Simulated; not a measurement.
# Co4Ca4S4O4, PBE +U: a self-consistent calculation at fixed positions

Program: an electronic-structure code (development build), plane waves with its own PAW datasets. The cell is a known structure type with other elements put in, at an estimated volume. It was generated, and needn't be a real material.

## Input

Lengths are in Å, energies in eV and positions fractional. Keys for the starting density, mixing and convergence are left out.

```yaml
crystal:
  lattice:
    - [1.88346368, 3.26225379, 11.39445473]
    - [-1.88346368, 3.26225379, 0.0]
    - [1.88346368, 3.26225379, -11.39445473]
  atoms:
    - { symbol: Co, position: [0.22008, 0.0, 0.77992] }
    - { symbol: Co, position: [0.72008, 0.0, 0.27992] }
    - { symbol: Co, position: [0.47008, 0.0, 0.52992] }
    - { symbol: Co, position: [0.97008, 0.0, 0.02992] }
    - { symbol: Ca, position: [0.0202, 0.33334, 0.31313] }
    - { symbol: Ca, position: [0.5202, 0.33334, 0.81313] }
    - { symbol: Ca, position: [0.43687, 0.66666, 0.2298] }
    - { symbol: Ca, position: [0.93687, 0.66666, 0.7298] }
    - { symbol: S, position: [0.09744, 0.66666, 0.56923] }
    - { symbol: S, position: [0.59744, 0.66666, 0.06923] }
    - { symbol: S, position: [0.18077, 0.33334, 0.15256] }
    - { symbol: S, position: [0.68077, 0.33334, 0.65256] }
    - { symbol: O, position: [0.1378, 0.0, 0.8622] }
    - { symbol: O, position: [0.6378, 0.0, 0.3622] }
    - { symbol: O, position: [0.3878, 0.0, 0.6122] }
    - { symbol: O, position: [0.8878, 0.0, 0.1122] }
kpoints:
  mp_grid: { grid: [3, 6, 3], shift: [0.0, 0.0, 0.0] }
magnetization:
  spin_polarized: true
scf:
  occupations: { method: fermi_dirac, width: 0.0208 }
hamiltonian:
  pseudopotentials: { kind: paw }
  xc: pbe
  hubbard:
    projectors: all-electron-ortho-atomic
    sites:
      - { species: Co, l: d, u_eff: 2.87 }
      - { species: O, l: p, u_eff: 1.03 }
basis:
  ecutwfc: 420
```

## Result

- Free energy: -33660.1321 eV per cell, -2103.7583 eV per atom (its zero depends on the PAW datasets)
- Energy extrapolated to zero smearing: -33660.1321 eV per cell
- Valence electrons: 156
- k-points at the start of the run: 28 (the crystal's symmetry wasn't imposed)
- Spin: collinear
- Total spin moment of the cell: about 0.0 μB

Electrons near each atom are the smooth valence density's integral over a sphere (radii in Å: Co 1.39, Ca 1.40, S 1.32, O 0.95). The spheres may overlap, only waves up to 11 Å⁻¹ are summed, and the values aren't ionic charges. The spin moments are the program's own, from other spheres that don't overlap.

| Atom | Electrons | Spin moment, μB |
|---|---|---|
| Co 1 | 16.52 | -2.25 |
| Co 2 | 16.52 | 2.25 |
| Co 3 | 16.52 | -2.25 |
| Co 4 | 16.52 | 2.25 |
| Ca 5 | 8.54 | 0.00 |
| Ca 6 | 8.54 | 0.00 |
| Ca 7 | 8.54 | 0.01 |
| Ca 8 | 8.54 | -0.01 |
| S 9 | 5.45 | -0.04 |
| S 10 | 5.45 | 0.04 |
| S 11 | 5.45 | 0.04 |
| S 12 | 5.45 | -0.04 |
| O 13 | 5.70 | -0.10 |
| O 14 | 5.70 | 0.10 |
| O 15 | 5.70 | -0.10 |
| O 16 | 5.70 | 0.10 |

Long-wave Fourier components of the smooth valence density, as its integral over the cell times exp(-iG·r), in electrons:

| h k l | d, Å | Re | Im |
|---|---|---|---|
| 2 0 -2 | 5.697 | 13.6 | 25.5 |
| 1 0 1 | 3.262 | 52.9 | 0.00 |
| 0 1 0 | 3.262 | 52.9 | 0.00 |
| 1 1 1 | 3.262 | 52.9 | 0.00 |
| 0 0 2 | 3.136 | -17.8 | -4.43 |
| 1 1 -1 | 3.136 | 17.8 | -4.43 |
| 1 -1 -1 | 3.136 | -17.8 | 4.43 |
| 2 0 0 | 3.136 | 17.8 | -4.43 |
| 0 1 2 | 3.136 | 17.8 | 4.43 |
| 2 1 0 | 3.136 | -17.8 | 4.43 |
| 4 0 -4 | 2.849 | 35.4 | 50.8 |
| 1 0 -3 | 2.831 | 23.3 | 45.7 |
| 2 1 -2 | 2.831 | 23.3 | 45.7 |
| 2 -1 -2 | 2.831 | 23.3 | 45.7 |

This state isn't known to be the ground state.
